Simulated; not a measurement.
# Si2Ca4Ir4, PBE: a self-consistent calculation at fixed positions

Program: an electronic-structure code (development build), plane waves with its own PAW datasets. The cell is disordered. It was generated, and needn't be a real material.

## Input

Lengths are in Å, energies in eV and positions fractional. Keys for the starting density, mixing and convergence are left out.

```yaml
crystal:
  lattice:
    - [6.697725, 0.176941, 0.391932]
    - [-0.548691, 5.923896, -0.75943]
    - [0.11629, 0.722529, 5.127085]
  atoms:
    - { symbol: Si, position: [0.527409, 0.179991, 0.307747] }
    - { symbol: Si, position: [0.72753, 0.260473, 0.636546] }
    - { symbol: Ca, position: [0.457216, 0.550279, 0.796246] }
    - { symbol: Ca, position: [0.132422, 0.10113, 0.394564] }
    - { symbol: Ca, position: [0.371565, 0.042329, 0.869127] }
    - { symbol: Ca, position: [0.814066, 0.98751, 0.019128] }
    - { symbol: Ir, position: [0.796035, 0.790082, 0.526268] }
    - { symbol: Ir, position: [0.755601, 0.502733, 0.151292] }
    - { symbol: Ir, position: [0.045791, 0.392908, 0.813394] }
    - { symbol: Ir, position: [0.212114, 0.581273, 0.359674] }
kpoints:
  mp_grid: { grid: [3, 3, 4], shift: [0.5, 0.5, 0.5] }
magnetization:
  spin_polarized: false
scf:
  occupations: { method: fermi_dirac }
  lower_state_search: "off"
hamiltonian:
  pseudopotentials: { kind: paw }
  xc: pbe
basis:
  ecutwfc: 420
```

## Result

- Free energy: -56276.7329 eV per cell, -5627.6733 eV per atom (its zero depends on the PAW datasets)
- Energy extrapolated to zero smearing: -56276.5843 eV per cell
- Valence electrons: 116
- k-points at the start of the run: 18
- Spin: not polarised

Electrons near each atom are the smooth valence density's integral over a sphere (radii in Å: Si 1.40, Ca 1.40, Ir 1.40). The spheres may overlap, only waves up to 11 Å⁻¹ are summed, and the values aren't ionic charges.

| Atom | Electrons |
|---|---|
| Si 1 | 3.53 |
| Si 2 | 3.50 |
| Ca 3 | 8.74 |
| Ca 4 | 8.73 |
| Ca 5 | 8.65 |
| Ca 6 | 8.78 |
| Ir 7 | 15.80 |
| Ir 8 | 15.86 |
| Ir 9 | 15.90 |
| Ir 10 | 15.63 |

Long-wave Fourier components of the smooth valence density, as its integral over the cell times exp(-iG·r), in electrons:

| h k l | d, Å | Re | Im |
|---|---|---|---|
| 1 0 0 | 6.670 | 14.4 | 7.34 |
| 0 1 0 | 5.981 | -19.4 | 3.07 |
| 0 0 1 | 5.160 | -2.75 | 0.00 |
| 1 -1 0 | 4.626 | 6.32 | 7.47 |
| 1 1 0 | 4.298 | -14.7 | -0.60 |
| 1 0 1 | 4.260 | -1.96 | 4.69 |
| 0 1 1 | 3.939 | 4.37 | -10.2 |
| 1 0 -1 | 3.923 | -9.55 | 9.29 |
| 0 1 -1 | 3.875 | -8.97 | -17.0 |
| 1 -1 1 | 3.526 | -22.0 | -2.95 |
| 1 1 1 | 3.416 | 4.87 | -22.7 |
| 1 -1 -1 | 3.368 | 1.37 | -3.92 |
| 2 0 0 | 3.335 | -20.3 | 2.33 |
| 1 1 -1 | 3.199 | -0.66 | -2.39 |

This state isn't known to be the ground state.
